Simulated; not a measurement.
# Pd5Sr, PBE: a self-consistent calculation at fixed positions

Program: an electronic-structure code (development build), plane waves with its own PAW datasets. The cell matches entry 1538074 of the Crystallography Open Database, at 0.976 times its volume per atom.

## Input

Lengths are in Å, energies in eV and positions fractional. Keys for the starting density, mixing and convergence are left out.

```yaml
crystal:
  lattice:
    - [2.66947, 4.623652, 0.0]
    - [-2.66947, 4.623652, 0.0]
    - [0.0, 0.0, 4.356051]
  atoms:
    - { symbol: Pd, position: [0.3333, 0.3334, 0.0] }
    - { symbol: Pd, position: [0.6666, 0.6667, 0.0] }
    - { symbol: Pd, position: [0.5, 0.5, 0.5] }
    - { symbol: Pd, position: [0.5, 0.0, 0.5] }
    - { symbol: Pd, position: [0.0, 0.5, 0.5] }
    - { symbol: Sr, position: [0.0, 0.0, 0.0] }
kpoints:
  mp_grid: { grid: [4, 4, 4], shift: [0.0, 0.0, 0.0] }
magnetization:
  spin_polarized: false
scf:
  occupations: { method: methfessel_paxton, width: 0.0157 }
  lower_state_search: "off"
hamiltonian:
  pseudopotentials: { kind: paw }
  xc: pbe
basis:
  ecutwfc: 420
```

## Result

- Free energy: -38410.5314 eV per cell, -6401.7552 eV per atom (its zero depends on the PAW datasets)
- Energy extrapolated to zero smearing: -38410.5313 eV per cell
- Valence electrons: 100
- k-points at the start of the run: 21
- Spin: not polarised

Electrons near each atom are the smooth valence density's integral over a sphere (radii in Å: Pd 1.40, Sr 1.40). The spheres may overlap, only waves up to 11 Å⁻¹ are summed, and the values aren't ionic charges.

| Atom | Electrons |
|---|---|
| Pd 1 | 17.40 |
| Pd 2 | 17.40 |
| Pd 3 | 17.43 |
| Pd 4 | 17.43 |
| Pd 5 | 17.43 |
| Sr 6 | 8.11 |

Long-wave Fourier components of the smooth valence density, as its integral over the cell times exp(-iG·r), in electrons:

| h k l | d, Å | Re | Im |
|---|---|---|---|
| 0 1 0 | 4.624 | -22.8 | 0.00 |
| 1 0 0 | 4.624 | -22.8 | 0.00 |
| 1 1 0 | 4.624 | -22.8 | 0.00 |
| 0 0 1 | 4.356 | -7.85 | 0.00 |
| 0 1 1 | 3.171 | 4.90 | 0.00 |
| 0 1 -1 | 3.171 | 4.90 | 0.00 |
| 1 0 1 | 3.171 | 4.90 | 0.00 |
| 1 0 -1 | 3.171 | 4.90 | 0.00 |
| 1 1 1 | 3.171 | 4.91 | 0.00 |
| 1 1 -1 | 3.171 | 4.91 | 0.00 |
| 1 -1 0 | 2.670 | 14.3 | 0.01 |
| 1 2 0 | 2.670 | 14.3 | -0.01 |
| 2 1 0 | 2.670 | 14.3 | 0.01 |
| 0 2 0 | 2.312 | 21.1 | 0.01 |

This state isn't known to be the ground state.
